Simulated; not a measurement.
# Ba2CaTeO6, LDA with spin-orbit coupling: a self-consistent calculation at fixed positions

Program: an electronic-structure code (development build), plane waves with its own PAW datasets. The cell is strained, with displaced atoms. It was generated, and needn't be a real material.

## Input

Lengths are in Å, energies in eV and positions fractional. Keys for the starting density, mixing and convergence are left out.

```yaml
crystal:
  lattice:
    - [-0.007496, 4.139486, 4.13632]
    - [4.13037, -0.004453, 4.133278]
    - [4.126619, 4.132693, -0.000702]
  atoms:
    - { symbol: Ba, position: [0.251278, 0.255836, 0.237462] }
    - { symbol: Ba, position: [0.743071, 0.750107, 0.748196] }
    - { symbol: Ca, position: [0.003317, 0.005385, 0.98754] }
    - { symbol: Te, position: [0.522808, 0.470123, 0.5017] }
    - { symbol: O, position: [0.738929, 0.27494, 0.247063] }
    - { symbol: O, position: [0.304614, 0.717247, 0.269537] }
    - { symbol: O, position: [0.264528, 0.735015, 0.726971] }
    - { symbol: O, position: [0.730996, 0.279022, 0.72799] }
    - { symbol: O, position: [0.281064, 0.269454, 0.738659] }
    - { symbol: O, position: [0.737103, 0.756316, 0.255982] }
kpoints:
  mp_grid: { grid: [4, 4, 4], shift: [0.5, 0.0, 0.0] }
magnetization:
  noncollinear: true
  spin_orbit: true
scf:
  occupations: { method: methfessel_paxton, width: 0.1016 }
hamiltonian:
  pseudopotentials: { kind: paw_fr }
  xc: lda
basis:
  ecutwfc: 420
```

## Result

- Free energy: -23511.3644 eV per cell, -2351.1364 eV per atom (its zero depends on the PAW datasets)
- Energy extrapolated to zero smearing: -23511.3644 eV per cell
- Valence electrons: 82
- k-points at the start of the run: 32
- Spin: spinor wavefunctions, with every site's spin moment under 0.01 μB

Electrons near each atom are the smooth valence density's integral over a sphere (radii in Å: Ba 1.40, Ca 1.40, Te 1.40, O 0.95). The spheres may overlap, only waves up to 11 Å⁻¹ are summed, and the values aren't ionic charges.

| Atom | Electrons |
|---|---|
| Ba 1 | 7.37 |
| Ba 2 | 7.37 |
| Ca 3 | 8.97 |
| Te 4 | 15.77 |
| O 5 | 5.76 |
| O 6 | 5.74 |
| O 7 | 5.67 |
| O 8 | 5.81 |
| O 9 | 5.79 |
| O 10 | 5.66 |

Long-wave Fourier components of the smooth valence density, as its integral over the cell times exp(-iG·r), in electrons:

| h k l | d, Å | Re | Im |
|---|---|---|---|
| 1 0 0 | 4.782 | -9.70 | 1.89 |
| 0 1 0 | 4.777 | -8.55 | -2.30 |
| 0 0 1 | 4.771 | -6.91 | 0.62 |
| 1 1 1 | 4.770 | -8.83 | 0.12 |
| 1 0 1 | 4.138 | 18.7 | -0.66 |
| 1 1 0 | 4.135 | 18.2 | 0.07 |
| 0 1 1 | 4.132 | 18.0 | 1.04 |
| 1 -1 0 | 2.928 | 12.7 | -1.56 |
| 2 1 1 | 2.926 | 13.4 | 2.91 |
| 0 1 -1 | 2.924 | 12.3 | 0.55 |
| 1 0 -1 | 2.924 | 12.2 | -1.50 |
| 1 2 1 | 2.922 | 12.4 | 3.07 |
| 1 1 2 | 2.920 | 12.6 | 0.09 |
| 2 0 1 | 2.497 | -0.71 | 1.63 |

This state isn't known to be the ground state.
